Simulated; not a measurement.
# ZrYbS2, a composed functional: a self-consistent calculation at fixed positions

Program: an electronic-structure code (development build), plane waves with its own PAW datasets. The cell is a known structure type with other elements put in, at an estimated volume. It was generated, and needn't be a real material.

## Input

Lengths are in Å, energies in eV and positions fractional. Keys for the starting density, mixing and convergence are left out.

```yaml
crystal:
  lattice:
    - [3.603061, 0.0, 0.0]
    - [-1.801531, 3.120346, 0.0]
    - [0.0, -2.080227, 6.845372]
  atoms:
    - { symbol: Zr, position: [0.0, 0.0, 0.0] }
    - { symbol: Yb, position: [0.5, 0.0, 0.5] }
    - { symbol: S, position: [0.23113, 0.46226, 0.69339] }
    - { symbol: S, position: [0.76887, 0.53774, 0.30661] }
kpoints:
  mp_grid: { grid: [6, 6, 3], shift: [0.0, 0.0, 0.0] }
magnetization:
  spin_polarized: false
scf:
  occupations: { method: tetrahedron }
  lower_state_search: standard
hamiltonian:
  pseudopotentials: { kind: paw }
  xc: { exchange: r2scan, correlation: pbe }
basis:
  ecutwfc: 500
```

## Result

- Free energy: -19816.0346 eV per cell, -4954.0086 eV per atom (its zero depends on the PAW datasets)
- Valence electrons: 48
- k-points at the start of the run: 34
- Spin: not polarised

Electrons near each atom are the smooth valence density's integral over a sphere (radii in Å: Zr 1.40, Yb 1.40, S 1.32). The spheres may overlap, only waves up to 11 Å⁻¹ are summed, and the values aren't ionic charges.

| Atom | Electrons |
|---|---|
| Zr 1 | 9.73 |
| Yb 2 | 22.62 |
| S 3 | 5.67 |
| S 4 | 5.67 |

Long-wave Fourier components of the smooth valence density, as its integral over the cell times exp(-iG·r), in electrons:

| h k l | d, Å | Re | Im |
|---|---|---|---|
| 0 0 1 | 6.845 | -15.4 | 0.00 |
| 0 0 2 | 3.423 | 19.6 | 0.00 |
| 0 1 -1 | 3.085 | -10.1 | 0.00 |
| 1 -1 0 | 3.085 | -10.1 | 0.00 |
| 1 0 0 | 3.085 | -10.1 | 0.00 |
| 0 1 0 | 2.986 | 17.0 | 0.00 |
| 1 0 -1 | 2.986 | 17.0 | 0.00 |
| 1 -1 1 | 2.986 | 17.0 | 0.00 |
| 0 1 -2 | 2.667 | 24.0 | 0.00 |
| 1 0 1 | 2.667 | 24.0 | 0.00 |
| 1 -1 -1 | 2.667 | 24.0 | 0.00 |
| 0 1 1 | 2.485 | -7.87 | 0.00 |
| 1 0 -2 | 2.485 | -7.87 | 0.00 |
| 1 -1 2 | 2.485 | -7.87 | 0.00 |

This state isn't known to be the ground state.
